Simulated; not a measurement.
# B2Se6Li2Cd2, PBE: a self-consistent calculation at fixed positions

Program: an electronic-structure code (development build), plane waves with its own PAW datasets. The cell is a known structure type with other elements put in, at an estimated volume. It was generated, and needn't be a real material.

## Input

Lengths are in Å, energies in eV and positions fractional. Keys for the starting density, mixing and convergence are left out.

```yaml
crystal:
  lattice:
    - [2.405558, 4.883982, 3.179432]
    - [7.402723, 0.0, 0.0]
    - [-0.039966, 0.157069, -6.358864]
  atoms:
    - { symbol: B, position: [0.1958, 0.734, 0.9317] }
    - { symbol: B, position: [0.8042, 0.266, 0.0683] }
    - { symbol: Se, position: [0.3716, 0.8183, 0.8583] }
    - { symbol: Se, position: [0.6284, 0.1817, 0.1417] }
    - { symbol: Se, position: [0.2702, 0.6993, 0.2222] }
    - { symbol: Se, position: [0.7298, 0.3007, 0.7778] }
    - { symbol: Li, position: [0.434, 0.334, 0.367] }
    - { symbol: Li, position: [0.566, 0.666, 0.633] }
    - { symbol: Cd, position: [0.15638, 0.23398, 0.74216] }
    - { symbol: Cd, position: [0.84362, 0.76602, 0.25784] }
    - { symbol: Se, position: [0.0426, 0.322, 0.287] }
    - { symbol: Se, position: [0.9574, 0.678, 0.713] }
kpoints:
  mp_grid: { grid: [4, 3, 4], shift: [0.5, 0.0, 0.0] }
magnetization:
  spin_polarized: false
scf:
  occupations: { method: fermi_dirac }
  lower_state_search: "off"
hamiltonian:
  pseudopotentials: { kind: paw }
  xc: pbe
basis:
  ecutwfc: 420
```

## Result

- Free energy: -50043.5118 eV per cell, -4170.2927 eV per atom (its zero depends on the PAW datasets)
- Energy extrapolated to zero smearing: -50043.5117 eV per cell
- Valence electrons: 148
- k-points at the start of the run: 24
- Spin: not polarised

Electrons near each atom are the smooth valence density's integral over a sphere (radii in Å: B 1.15, Se 1.40, Li 1.40, Cd 1.40). The spheres may overlap, only waves up to 11 Å⁻¹ are summed, and the values aren't ionic charges.

| Atom | Electrons |
|---|---|
| B 1 | 4.56 |
| B 2 | 4.56 |
| Se 3 | 15.56 |
| Se 4 | 15.56 |
| Se 5 | 15.63 |
| Se 6 | 15.63 |
| Li 7 | 3.25 |
| Li 8 | 3.25 |
| Cd 9 | 18.72 |
| Cd 10 | 18.72 |
| Se 11 | 15.59 |
| Se 12 | 15.59 |

Long-wave Fourier components of the smooth valence density, as its integral over the cell times exp(-iG·r), in electrons:

| h k l | d, Å | Re | Im |
|---|---|---|---|
| 0 1 0 | 6.671 | -9.28 | 0.00 |
| 0 0 1 | 5.415 | 15.3 | 0.00 |
| 1 0 -1 | 5.295 | -25.7 | 0.00 |
| 1 1 0 | 5.205 | -2.65 | 0.00 |
| 1 0 0 | 4.961 | 19.9 | 0.00 |
| 0 1 1 | 4.754 | 20.3 | 0.00 |
| 1 1 -1 | 4.753 | -9.27 | 0.00 |
| 0 1 -1 | 3.810 | -1.59 | 0.00 |
| 1 -1 -1 | 3.727 | -36.3 | 0.00 |
| 1 2 0 | 3.578 | -16.6 | 0.00 |
| 1 -1 0 | 3.346 | -22.0 | 0.00 |
| 0 2 0 | 3.336 | -81.5 | 0.00 |
| 1 1 1 | 3.198 | 40.0 | 0.00 |
| 1 2 -1 | 3.197 | -6.44 | 0.00 |

This state isn't known to be the ground state.
